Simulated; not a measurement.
# Am, r2SCAN: a self-consistent calculation at fixed positions

Program: an electronic-structure code (development build), plane waves with its own PAW datasets. The cell is a known structure type with other elements put in, at an estimated volume. It was generated, and needn't be a real material.

## Input

Lengths are in Å, energies in eV and positions fractional. Keys for the starting density, mixing and convergence are left out.

```yaml
crystal:
  lattice:
    - [-2.078288, 2.078288, 1.711159]
    - [2.078288, -2.078288, 1.711159]
    - [2.078288, 2.078288, -1.711159]
  atoms:
    - { symbol: Am, position: [0.0, 0.0, 0.0] }
kpoints:
  mp_grid: { grid: [7, 7, 6], shift: [0.5, 0.5, 0.5] }
magnetization:
  spin_polarized: false
scf:
  occupations: { method: fermi_dirac, width: 0.0324 }
hamiltonian:
  pseudopotentials: { kind: paw }
  xc: r2scan
basis:
  ecutwfc: 500
```

## Result

- Free energy: -15616.1753 eV per cell, -15616.1753 eV per atom (its zero depends on the PAW datasets)
- Energy extrapolated to zero smearing: -15616.1647 eV per cell
- Valence electrons: 17
- k-points at the start of the run: 147 (the crystal's symmetry wasn't imposed)
- Spin: not polarised

Electrons near each atom are the smooth valence density's integral over a sphere (radii in Å: Am 1.40). The spheres may overlap, only waves up to 11 Å⁻¹ are summed, and the values aren't ionic charges.

| Atom | Electrons |
|---|---|
| Am 1 | 14.42 |

Long-wave Fourier components of the smooth valence density, as the integral over the cell of the density times exp(-iG·r), in electrons:

| h k l | d, Å | Re | Im |
|---|---|---|---|
| 0 0 1 | 2.939 | 8.32 | 0.00 |
| 1 -1 0 | 2.939 | 8.32 | 0.00 |
| 0 1 0 | 2.642 | 7.28 | 0.00 |
| 0 1 -1 | 2.642 | 7.29 | 0.00 |
| 1 0 0 | 2.642 | 7.28 | 0.00 |
| 1 0 -1 | 2.642 | 7.28 | 0.00 |
| 1 -1 1 | 2.078 | 5.02 | 0.00 |
| 1 -1 -1 | 2.078 | 5.04 | 0.00 |
| 1 1 -1 | 1.711 | 3.23 | 0.00 |
| 0 1 1 | 1.633 | 2.78 | 0.00 |
| 0 1 -2 | 1.633 | 2.80 | 0.00 |
| 1 0 1 | 1.633 | 2.77 | 0.00 |
| 1 0 -2 | 1.633 | 2.75 | 0.00 |
| 1 -2 0 | 1.633 | 2.72 | 0.00 |

This state isn't known to be the ground state.
